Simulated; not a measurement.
# S2GdK, r2SCAN: a self-consistent calculation at fixed positions

Program: an electronic-structure code (development build), plane waves with its own PAW datasets. The cell matches entry 2105801 of the Crystallography Open Database, at 0.984 times its volume per atom.

## Input

Lengths are in Å, energies in eV and positions fractional. Keys for the starting density, mixing and convergence are left out.

```yaml
crystal:
  lattice:
    - [2.02495626, 1.16910824, 7.26162296]
    - [-2.02495626, 1.16910824, 7.26162296]
    - [0.0, -2.33821647, 7.26162296]
  atoms:
    - { symbol: S, position: [0.23501, 0.23501, 0.23501] }
    - { symbol: S, position: [0.76499, 0.76499, 0.76499] }
    - { symbol: Gd, position: [0.5, 0.5, 0.5] }
    - { symbol: K, position: [0.0, 0.0, 0.0] }
kpoints:
  mp_grid: { grid: [5, 5, 5], shift: [0.5, 0.5, 0.5] }
magnetization:
  spin_polarized: false
scf:
  occupations: { method: fermi_dirac }
  lower_state_search: standard
hamiltonian:
  pseudopotentials: { kind: paw }
  xc: r2scan
basis:
  ecutwfc: 500
```

## Result

- Free energy: -12700.3757 eV per cell, -3175.0939 eV per atom (its zero depends on the PAW datasets)
- Energy extrapolated to zero smearing: -12700.2938 eV per cell
- Valence electrons: 39
- k-points at the start of the run: 19
- Spin: not polarised

Electrons near each atom are the smooth valence density's integral over a sphere (radii in Å: S 1.32, Gd 1.40, K 1.40). The spheres may overlap, only waves up to 11 Å⁻¹ are summed, and the values aren't ionic charges.

| Atom | Electrons |
|---|---|
| S 1 | 5.40 |
| S 2 | 5.40 |
| Gd 3 | 15.76 |
| K 4 | 7.87 |

Long-wave Fourier components of the smooth valence density, as its integral over the cell times exp(-iG·r), in electrons:

| h k l | d, Å | Re | Im |
|---|---|---|---|
| 1 1 1 | 7.262 | -11.1 | 0.00 |
| 2 2 2 | 3.631 | 11.9 | 0.00 |
| 0 0 1 | 3.463 | -5.32 | 0.00 |
| 0 1 0 | 3.463 | -5.32 | 0.00 |
| 1 0 0 | 3.463 | -5.32 | 0.00 |
| 1 0 1 | 3.338 | 10.6 | 0.00 |
| 0 1 1 | 3.338 | 10.6 | 0.00 |
| 1 1 0 | 3.338 | 10.6 | 0.00 |
| 1 1 2 | 2.949 | 20.2 | 0.00 |
| 2 1 1 | 2.949 | 20.2 | 0.00 |
| 1 2 1 | 2.949 | 20.2 | 0.00 |
| 2 1 2 | 2.732 | -2.99 | 0.00 |
| 1 2 2 | 2.732 | -2.99 | 0.00 |
| 2 2 1 | 2.732 | -2.99 | 0.00 |

This state isn't known to be the ground state.
